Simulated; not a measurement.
# Se7Li16, PBE: a self-consistent calculation at fixed positions

Program: an electronic-structure code (development build), plane waves with its own PAW datasets. The cell is a crystal's, with a point defect. It was generated, and needn't be a real material.

## Input

Lengths are in Å, energies in eV and positions fractional. Keys for the starting density, mixing and convergence are left out.

```yaml
crystal:
  lattice:
    - [-3.075778, 2.932312, -6.035186]
    - [-5.810422, 2.980635, 2.871188]
    - [6.056878, 6.226103, 0.228078]
  atoms:
    - { symbol: Se, position: [0.986828, 0.000129, 0.011711] }
    - { symbol: Se, position: [0.006587, 0.977288, 0.484709] }
    - { symbol: Se, position: [0.526782, 0.96596, 0.235273] }
    - { symbol: Se, position: [0.267625, 0.505736, 0.149164] }
    - { symbol: Se, position: [0.268384, 0.48473, 0.63715] }
    - { symbol: Se, position: [0.748643, 0.508125, 0.381691] }
    - { symbol: Se, position: [0.741686, 0.504728, 0.861726] }
    - { symbol: Li, position: [0.825795, 0.119963, 0.285183] }
    - { symbol: Li, position: [0.805019, 0.131626, 0.749028] }
    - { symbol: Li, position: [0.302679, 0.084023, 0.031] }
    - { symbol: Li, position: [0.331541, 0.109152, 0.507011] }
    - { symbol: Li, position: [0.074837, 0.614252, 0.412324] }
    - { symbol: Li, position: [0.06075, 0.635989, 0.922773] }
    - { symbol: Li, position: [0.552777, 0.643407, 0.667882] }
    - { symbol: Li, position: [0.568409, 0.621369, 0.157854] }
    - { symbol: Li, position: [0.440561, 0.404891, 0.868927] }
    - { symbol: Li, position: [0.41221, 0.382994, 0.346831] }
    - { symbol: Li, position: [0.922022, 0.34187, 0.093241] }
    - { symbol: Li, position: [0.937581, 0.361316, 0.588788] }
    - { symbol: Li, position: [0.71036, 0.858151, 0.464536] }
    - { symbol: Li, position: [0.697364, 0.852225, 0.973676] }
    - { symbol: Li, position: [0.215959, 0.866496, 0.211734] }
    - { symbol: Li, position: [0.171756, 0.867468, 0.71295] }
kpoints:
  mp_grid: { grid: [3, 3, 2], shift: [0.0, 0.0, 0.5] }
magnetization:
  spin_polarized: false
scf:
  occupations: { method: fermi_dirac }
  lower_state_search: "off"
hamiltonian:
  pseudopotentials: { kind: paw }
  xc: pbe
total_charge: -1
basis:
  ecutwfc: 420
```

## Result

- Free energy: -41577.3518 eV per cell, -1807.7109 eV per atom (its zero depends on the PAW datasets)
- Energy extrapolated to zero smearing: -41577.2645 eV per cell
- Valence electrons: 161
- k-points at the start of the run: 9
- Spin: not polarised

Electrons near each atom are the smooth valence density's integral over a sphere (radii in Å: Se 1.40, Li 1.40). The spheres may overlap, only waves up to 11 Å⁻¹ are summed, and the values aren't ionic charges.

| Atom | Electrons |
|---|---|
| Se 1 | 15.18 |
| Se 2 | 15.17 |
| Se 3 | 15.17 |
| Se 4 | 15.17 |
| Se 5 | 15.14 |
| Se 6 | 15.14 |
| Se 7 | 15.17 |
| Li 8 | 2.86 |
| Li 9 | 2.63 |
| Li 10 | 2.68 |
| Li 11 | 2.64 |
| Li 12 | 2.85 |
| Li 13 | 2.72 |
| Li 14 | 2.74 |
| Li 15 | 2.98 |
| Li 16 | 2.78 |
| Li 17 | 2.85 |
| Li 18 | 2.76 |
| Li 19 | 2.73 |
| Li 20 | 2.90 |
| Li 21 | 2.89 |
| Li 22 | 2.88 |
| Li 23 | 2.67 |

Long-wave Fourier components of the smooth valence density, as its integral over the cell times exp(-iG·r), in electrons:

| h k l | d, Å | Re | Im |
|---|---|---|---|
| 0 0 1 | 8.394 | -0.99 | -17.9 |
| 1 0 0 | 7.264 | 10.8 | 3.17 |
| 0 1 0 | 6.786 | -14.8 | 7.07 |
| 0 1 -1 | 6.099 | -1.06 | 17.3 |
| 1 0 1 | 5.546 | -2.51 | 12.5 |
| 1 1 0 | 5.459 | 17.5 | 0.63 |
| 1 0 -1 | 5.442 | -1.82 | -9.82 |
| 1 1 -1 | 5.041 | 0.38 | -12.6 |
| 0 1 1 | 4.717 | 7.00 | -16.0 |
| 1 -1 0 | 4.575 | 19.8 | 4.55 |
| 1 -1 1 | 4.372 | 5.28 | 14.9 |
| 1 1 1 | 4.220 | 2.22 | 9.44 |
| 0 0 2 | 4.197 | 7.07 | -1.64 |
| 0 1 -2 | 4.068 | 21.2 | 3.13 |

This state isn't known to be the ground state.
